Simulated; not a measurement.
# TbAl2Si2, r2SCAN +U: a self-consistent calculation at fixed positions

Program: an electronic-structure code (development build), plane waves with its own PAW datasets. The cell is strained, with displaced atoms. It was generated, and needn't be a real material.

## Input

Lengths are in Å, energies in eV and positions fractional. Keys for the starting density, mixing and convergence are left out.

```yaml
crystal:
  lattice:
    - [2.08967, 3.520629, 0.007159]
    - [-2.02994, 3.486144, 0.028124]
    - [-0.03305, 0.032114, 6.443949]
  atoms:
    - { symbol: Tb, position: [0.98772, 0.009099, 0.992306], spin: 6.0 }
    - { symbol: Al, position: [0.312611, 0.352888, 0.63747] }
    - { symbol: Al, position: [0.665287, 0.630243, 0.346476] }
    - { symbol: Si, position: [0.337085, 0.320514, 0.25451] }
    - { symbol: Si, position: [0.689608, 0.638164, 0.741934] }
kpoints:
  mp_grid: { grid: [5, 5, 3], shift: [0.0, 0.0, 0.5] }
magnetization:
  spin_polarized: true
scf:
  occupations: { method: fermi_dirac }
hamiltonian:
  pseudopotentials: { kind: paw }
  xc: r2scan
  hubbard:
    projectors: all-electron-ortho-atomic
    sites: [{ species: Tb, l: f, u_eff: 2.47 }]
basis:
  ecutwfc: 500
```

## Result

- Free energy: -12317.4633 eV per cell, -2463.4927 eV per atom (its zero depends on the PAW datasets)
- Energy extrapolated to zero smearing: -12317.4398 eV per cell
- Valence electrons: 33
- k-points at the start of the run: 38
- Spin: collinear
- Total spin moment of the cell: about 6.2 μB

Electrons near each atom are the smooth valence density's integral over a sphere (radii in Å: Tb 1.40, Al 1.40, Si 1.40). The spheres may overlap, only waves up to 11 Å⁻¹ are summed, and the values aren't ionic charges. The spin moments are the program's own, from other spheres that don't overlap.

| Atom | Electrons | Spin moment, μB |
|---|---|---|
| Tb 1 | 16.84 | 6.07 |
| Al 2 | 2.33 | -0.01 |
| Al 3 | 2.33 | 0.00 |
| Si 4 | 3.71 | -0.02 |
| Si 5 | 3.70 | -0.02 |

Eigenvalues of the Hubbard occupation matrices (spin up; spin down):

- Tb 1 4f: 1.00 1.00 1.00 1.00 1.00 1.00 1.00; 0.00 0.00 0.01 0.01 0.01 0.02 0.99

Long-wave Fourier components of the smooth valence density, as its integral over the cell times exp(-iG·r), in electrons:

| h k l | d, Å | Re | Im |
|---|---|---|---|
| 0 0 1 | 6.443 | 13.8 | 0.67 |
| 1 0 0 | 3.577 | 10.6 | 1.10 |
| 0 1 0 | 3.525 | 9.90 | -1.06 |
| 1 1 0 | 3.503 | 10.5 | 0.10 |
| 0 0 2 | 3.222 | 8.94 | 1.08 |
| 1 0 -1 | 3.133 | 13.7 | 0.09 |
| 1 0 1 | 3.123 | 10.6 | 1.82 |
| 0 1 1 | 3.111 | 10.9 | -0.28 |
| 1 1 1 | 3.091 | 13.3 | 0.80 |
| 0 1 -1 | 3.074 | 13.5 | -0.98 |
| 1 1 -1 | 3.064 | 10.7 | -0.33 |
| 1 0 -2 | 2.398 | 9.75 | -0.21 |
| 0 1 2 | 2.395 | 9.88 | 0.46 |
| 1 0 2 | 2.389 | 9.58 | 1.54 |

This state isn't known to be the ground state. An open f shell has many self-consistent states, and a run often ends in a higher one.
